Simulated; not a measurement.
# Tl, PBE: a self-consistent calculation at fixed positions

Program: an electronic-structure code (development build), plane waves with its own PAW datasets. The cell is a known structure type with other elements put in, at an estimated volume. It was generated, and needn't be a real material.

## Input

Lengths are in Å, energies in eV and positions fractional. Keys for the starting density, mixing and convergence are left out.

```yaml
crystal:
  lattice:
    - [0.0, 2.321747, 2.321747]
    - [2.321747, 0.0, 2.321747]
    - [2.321747, 2.321747, 0.0]
  atoms:
    - { symbol: Tl, position: [0.0, 0.0, 0.0] }
kpoints:
  mp_grid: { grid: [7, 7, 7], shift: [0.0, 0.0, 0.0] }
magnetization:
  spin_polarized: false
scf:
  occupations: { method: fermi_dirac, width: 0.0274 }
  lower_state_search: "off"
hamiltonian:
  pseudopotentials: { kind: paw }
  xc: pbe
basis:
  ecutwfc: 420
```

## Result

- Free energy: -11443.9392 eV per cell, -11443.9392 eV per atom (its zero depends on the PAW datasets)
- Energy extrapolated to zero smearing: -11443.9371 eV per cell
- Valence electrons: 13
- k-points at the start of the run: 20
- Spin: not polarised

Electrons near each atom are the smooth valence density's integral over a sphere (radii in Å: Tl 1.40). The spheres may overlap, only waves up to 11 Å⁻¹ are summed, and the values aren't ionic charges.

| Atom | Electrons |
|---|---|
| Tl 1 | 11.33 |

Long-wave Fourier components of the smooth valence density, as its integral over the cell times exp(-iG·r), in electrons:

| h k l | d, Å | Re | Im |
|---|---|---|---|
| 0 0 1 | 2.681 | 6.04 | 0.00 |
| 0 1 0 | 2.681 | 6.04 | 0.00 |
| 1 0 0 | 2.681 | 6.04 | 0.00 |
| 1 1 1 | 2.681 | 6.04 | 0.00 |
| 0 1 1 | 2.322 | 4.92 | 0.00 |
| 1 0 1 | 2.322 | 4.92 | 0.00 |
| 1 1 0 | 2.322 | 4.92 | 0.00 |
| 0 1 -1 | 1.642 | 2.44 | 0.00 |
| 1 0 -1 | 1.642 | 2.44 | 0.00 |
| 1 1 2 | 1.642 | 2.44 | 0.00 |
| 1 2 1 | 1.642 | 2.44 | 0.00 |
| 1 -1 0 | 1.642 | 2.44 | 0.00 |
| 2 1 1 | 1.642 | 2.44 | 0.00 |
| 1 1 -1 | 1.400 | 1.53 | 0.00 |

This state isn't known to be the ground state.
